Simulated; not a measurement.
# Mn6Zn2N2, PBE: a self-consistent calculation at fixed positions

Program: an electronic-structure code (development build), plane waves with its own PAW datasets. The cell is strained, with displaced atoms. It was generated, and needn't be a real material.

## Input

Lengths are in Å, energies in eV and positions fractional. Keys for the starting density, mixing and convergence are left out.

```yaml
crystal:
  lattice:
    - [7.67352, -0.188696, -0.024873]
    - [-0.094348, 3.870336, -0.105891]
    - [-0.012436, -0.105891, 4.076024]
  atoms:
    - { symbol: Mn, position: [0.992464, 0.519508, 0.496991] }
    - { symbol: Mn, position: [0.517535, 0.512396, 0.508596] }
    - { symbol: Mn, position: [0.253747, 0.997738, 0.502789] }
    - { symbol: Mn, position: [0.744676, 0.083258, 0.491962] }
    - { symbol: Mn, position: [0.259587, 0.527324, 0.980095] }
    - { symbol: Mn, position: [0.760072, 0.491357, 0.01982] }
    - { symbol: Zn, position: [0.023676, 0.962564, 0.00894] }
    - { symbol: Zn, position: [0.503774, 0.068183, 0.056773] }
    - { symbol: "N", position: [0.220929, 0.522562, 0.560596] }
    - { symbol: "N", position: [0.759308, 0.499862, 0.514967] }
kpoints:
  mp_grid: { grid: [3, 5, 5], shift: [0.0, 0.0, 0.5] }
magnetization:
  spin_polarized: false
scf:
  occupations: { method: fermi_dirac }
  lower_state_search: "off"
hamiltonian:
  pseudopotentials: { kind: paw }
  xc: pbe
basis:
  ecutwfc: 420
```

## Result

- Free energy: -30796.8692 eV per cell, -3079.6869 eV per atom (its zero depends on the PAW datasets)
- Energy extrapolated to zero smearing: -30796.5826 eV per cell
- Valence electrons: 124
- k-points at the start of the run: 38
- Spin: not polarised

Electrons near each atom are the smooth valence density's integral over a sphere (radii in Å: Mn 1.40, Zn 1.40, N 1.02). The spheres may overlap, only waves up to 11 Å⁻¹ are summed, and the values aren't ionic charges.

| Atom | Electrons |
|---|---|
| Mn 1 | 15.57 |
| Mn 2 | 14.86 |
| Mn 3 | 14.92 |
| Mn 4 | 15.59 |
| Mn 5 | 15.06 |
| Mn 6 | 14.78 |
| Zn 7 | 11.37 |
| Zn 8 | 11.46 |
| N 9 | 5.24 |
| N 10 | 5.49 |

Long-wave Fourier components of the smooth valence density, as its integral over the cell times exp(-iG·r), in electrons:

| h k l | d, Å | Re | Im |
|---|---|---|---|
| 1 0 0 | 7.667 | 0.29 | 0.87 |
| 0 0 1 | 4.072 | -13.2 | -2.09 |
| 0 1 0 | 3.863 | -14.7 | -3.26 |
| 2 0 0 | 3.833 | -12.6 | -2.97 |
| 1 0 -1 | 3.608 | -4.43 | -5.27 |
| 1 0 1 | 3.584 | 4.85 | -1.27 |
| 1 -1 0 | 3.520 | -10.3 | -11.3 |
| 1 1 0 | 3.383 | 8.04 | 1.84 |
| 0 1 -1 | 2.880 | 4.28 | 7.63 |
| 2 0 -1 | 2.803 | 1.51 | 5.89 |
| 2 -1 0 | 2.790 | 2.27 | -6.91 |
| 2 0 1 | 2.780 | 1.93 | -2.18 |
| 0 1 1 | 2.730 | 0.59 | -2.69 |
| 1 -1 1 | 2.724 | 0.90 | 0.64 |

This state isn't known to be the ground state.
